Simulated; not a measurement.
# Sr4LuSi4, HSE06: a self-consistent calculation at fixed positions

Program: an electronic-structure code (development build), plane waves with its own PAW datasets. The cell is a known structure type with other elements put in, at an estimated volume. It was generated, and needn't be a real material.

## Input

Lengths are in Å, energies in eV and positions fractional. Keys for the starting density, mixing and convergence are left out.

```yaml
crystal:
  lattice:
    - [0.0, 4.117391, 0.0]
    - [5.322424, -2.058696, 0.0]
    - [-2.086487, 2.058696, -8.933338]
  atoms:
    - { symbol: Sr, position: [0.10824, 0.83548, 0.619] }
    - { symbol: Sr, position: [0.89176, 0.16452, 0.381] }
    - { symbol: Sr, position: [0.75394, 0.34985, 0.84197] }
    - { symbol: Sr, position: [0.24606, 0.65015, 0.15803] }
    - { symbol: Lu, position: [0.0, 0.0, 0.0] }
    - { symbol: Si, position: [0.384, 0.3815, 0.6135] }
    - { symbol: Si, position: [0.616, 0.6185, 0.3865] }
    - { symbol: Si, position: [0.4622, 0.7747, 0.8503] }
    - { symbol: Si, position: [0.5378, 0.2253, 0.1497] }
kpoints:
  mp_grid: { grid: [3, 2, 1], shift: [0, 0, 0] }
magnetization:
  spin_polarized: false
scf:
  occupations: { method: fermi_dirac }
hamiltonian:
  pseudopotentials: { kind: paw }
  xc: hse06
basis:
  ecutwfc: 420
```

## Result

The hybrid ran on the mesh above. Its free energy and density were then corrected to a 5×4×2 mesh, by adding the change that a PBE run showed between the two meshes.

- Free energy: -31464.3467 eV per cell, -3496.0385 eV per atom (its zero depends on the PAW datasets)
- Valence electrons: 81
- k-points at the start of the run: 4
- Spin: not polarised

Electrons near each atom are the smooth valence density's integral over a sphere (radii in Å: Sr 1.40, Lu 1.40, Si 1.40). The spheres may overlap, only waves up to 11 Å⁻¹ are summed, and the values aren't ionic charges.

| Atom | Electrons |
|---|---|
| Sr 1 | 8.23 |
| Sr 2 | 8.23 |
| Sr 3 | 8.26 |
| Sr 4 | 8.26 |
| Lu 5 | 23.23 |
| Si 6 | 3.36 |
| Si 7 | 3.36 |
| Si 8 | 3.60 |
| Si 9 | 3.60 |

Long-wave Fourier components of the smooth valence density, as its integral over the cell times exp(-iG·r), in electrons:

| h k l | d, Å | Re | Im |
|---|---|---|---|
| 0 0 1 | 8.933 | 19.2 | 0.00 |
| 0 1 0 | 5.183 | 17.2 | 0.00 |
| 0 1 -1 | 5.004 | 15.4 | 0.00 |
| 0 0 2 | 4.467 | 15.4 | 0.00 |
| 0 1 1 | 4.097 | 13.6 | 0.00 |
| 0 1 -2 | 3.843 | 9.60 | 0.00 |
| 1 -1 1 | 3.808 | 22.5 | 0.00 |
| 1 0 0 | 3.808 | 22.5 | 0.00 |
| 1 0 1 | 3.679 | 9.93 | 0.00 |
| 1 -1 0 | 3.679 | 9.93 | 0.00 |
| 1 0 -1 | 3.350 | 14.7 | 0.00 |
| 1 -1 2 | 3.350 | 14.7 | 0.00 |
| 1 0 2 | 3.103 | 2.33 | 0.00 |
| 1 -1 -1 | 3.103 | 2.34 | 0.00 |

This state isn't known to be the ground state.
